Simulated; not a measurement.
# Hg4, r2SCAN: a self-consistent calculation at fixed positions

Program: an electronic-structure code (development build), plane waves with its own PAW datasets. The cell is a known structure type with other elements put in, then strained and with its atoms displaced. It was generated, and needn't be a real material.

## Input

Lengths are in Å, energies in eV and positions fractional. Keys for the starting density, mixing and convergence are left out.

```yaml
crystal:
  lattice:
    - [4.457084, 0.00113, 0.001369]
    - [0.00113, 4.457686, -0.001282]
    - [0.001369, -0.001282, 4.460258]
  atoms:
    - { symbol: Hg, position: [0.990299, 0.44242, 0.448072] }
    - { symbol: Hg, position: [0.507743, 0.942036, 0.483884] }
    - { symbol: Hg, position: [0.522263, 0.478502, 0.912787] }
    - { symbol: Hg, position: [0.978236, 0.945903, 0.014856] }
kpoints:
  mp_grid: { grid: [4, 4, 4], shift: [0.0, 0.0, 0.5] }
magnetization:
  spin_polarized: false
scf:
  occupations: { method: fermi_dirac }
  lower_state_search: "off"
hamiltonian:
  pseudopotentials: { kind: paw }
  xc: r2scan
basis:
  ecutwfc: 500
```

## Result

- Free energy: -55310.6927 eV per cell, -13827.6732 eV per atom (its zero depends on the PAW datasets)
- Energy extrapolated to zero smearing: -55310.6735 eV per cell
- Valence electrons: 80
- k-points at the start of the run: 32
- Spin: not polarised

Electrons near each atom are the smooth valence density's integral over a sphere (radii in Å: Hg 1.40). The spheres may overlap, only waves up to 11 Å⁻¹ are summed, and the values aren't ionic charges.

| Atom | Electrons |
|---|---|
| Hg 1 | 18.61 |
| Hg 2 | 18.62 |
| Hg 3 | 18.62 |
| Hg 4 | 18.61 |

Long-wave Fourier components of the smooth valence density, as its integral over the cell times exp(-iG·r), in electrons:

| h k l | d, Å | Re | Im |
|---|---|---|---|
| 0 0 1 | 4.460 | -1.47 | 0.10 |
| 0 1 0 | 4.458 | -0.78 | 3.20 |
| 1 0 0 | 4.457 | 0.00 | 6.13 |
| 0 1 -1 | 3.154 | 0.33 | 7.77 |
| 1 0 1 | 3.154 | 2.00 | -8.84 |
| 1 1 0 | 3.153 | 0.34 | -3.48 |
| 0 1 1 | 3.152 | 0.95 | -2.62 |
| 1 0 -1 | 3.152 | 2.93 | 12.7 |
| 1 -1 0 | 3.151 | 0.92 | 2.93 |
| 1 -1 1 | 2.575 | 41.9 | -3.29 |
| 1 1 1 | 2.575 | 37.2 | 21.4 |
| 1 1 -1 | 2.574 | 39.7 | 3.50 |
| 1 -1 -1 | 2.573 | 36.3 | -20.8 |
| 0 0 2 | 2.230 | 29.3 | 13.8 |

This state isn't known to be the ground state.
